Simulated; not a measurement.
# Ge4Au2Al4, a composed functional: a self-consistent calculation at fixed positions

Program: an electronic-structure code (development build), plane waves with its own PAW datasets. The cell is a known structure type with other elements put in, then strained and with its atoms displaced. It was generated, and needn't be a real material.

## Input

Lengths are in Å, energies in eV and positions fractional. Keys for the starting density, mixing and convergence are left out.

```yaml
crystal:
  lattice:
    - [5.190536, 0.013831, 0.004289]
    - [0.01103, 4.135218, -0.03006]
    - [0.005839, -0.051314, 7.014364]
  atoms:
    - { symbol: Ge, position: [0.212202, 0.464662, 0.783771] }
    - { symbol: Ge, position: [0.766119, 0.531287, 0.209033] }
    - { symbol: Au, position: [0.044235, 0.921579, 0.992853] }
    - { symbol: Au, position: [0.458618, 0.951086, 0.02373] }
    - { symbol: Al, position: [0.280257, 0.525363, 0.153636] }
    - { symbol: Al, position: [0.74285, 0.496659, 0.849188] }
    - { symbol: Al, position: [0.99053, 0.488082, 0.536562] }
    - { symbol: Al, position: [0.558192, 0.469979, 0.534934] }
    - { symbol: Ge, position: [0.276299, 0.984805, 0.339731] }
    - { symbol: Ge, position: [0.726562, 0.954922, 0.655189] }
kpoints:
  mp_grid: { grid: [4, 4, 3], shift: [0.5, 0.0, 0.5] }
magnetization:
  spin_polarized: false
scf:
  occupations: { method: fermi_dirac }
  lower_state_search: "off"
hamiltonian:
  pseudopotentials: { kind: paw }
  xc: { exchange: r2scan, correlation: pbe }
basis:
  ecutwfc: 500
```

## Result

- Free energy: -45683.4836 eV per cell, -4568.3484 eV per atom (its zero depends on the PAW datasets)
- Energy extrapolated to zero smearing: -45683.4355 eV per cell
- Valence electrons: 106
- k-points at the start of the run: 24
- Spin: not polarised

Electrons near each atom are the smooth valence density's integral over a sphere (radii in Å: Ge 1.40, Au 1.40, Al 1.40). The spheres may overlap, only waves up to 11 Å⁻¹ are summed, and the values aren't ionic charges.

| Atom | Electrons |
|---|---|
| Ge 1 | 13.54 |
| Ge 2 | 13.22 |
| Au 3 | 18.67 |
| Au 4 | 18.71 |
| Al 5 | 3.11 |
| Al 6 | 2.76 |
| Al 7 | 2.83 |
| Al 8 | 2.74 |
| Ge 9 | 13.30 |
| Ge 10 | 13.38 |

Long-wave Fourier components of the smooth valence density, as its integral over the cell times exp(-iG·r), in electrons:

| h k l | d, Å | Re | Im |
|---|---|---|---|
| 0 0 1 | 7.014 | 24.3 | -0.88 |
| 1 0 0 | 5.191 | -0.04 | -7.39 |
| 1 0 1 | 4.176 | 2.97 | -3.40 |
| 1 0 -1 | 4.169 | 2.24 | -12.6 |
| 0 1 0 | 4.135 | 21.5 | 15.1 |
| 0 1 -1 | 3.585 | 5.70 | 10.9 |
| 0 1 1 | 3.539 | 12.0 | 6.04 |
| 0 0 2 | 3.507 | -0.51 | -4.69 |
| 1 1 0 | 3.243 | -10.4 | -5.91 |
| 1 -1 0 | 3.226 | -4.07 | -8.19 |
| 1 1 -1 | 2.955 | 35.7 | -1.34 |
| 1 -1 1 | 2.945 | -35.3 | -3.76 |
| 1 1 1 | 2.932 | -30.0 | -6.32 |
| 1 -1 -1 | 2.917 | 30.6 | -12.2 |

This state isn't known to be the ground state.
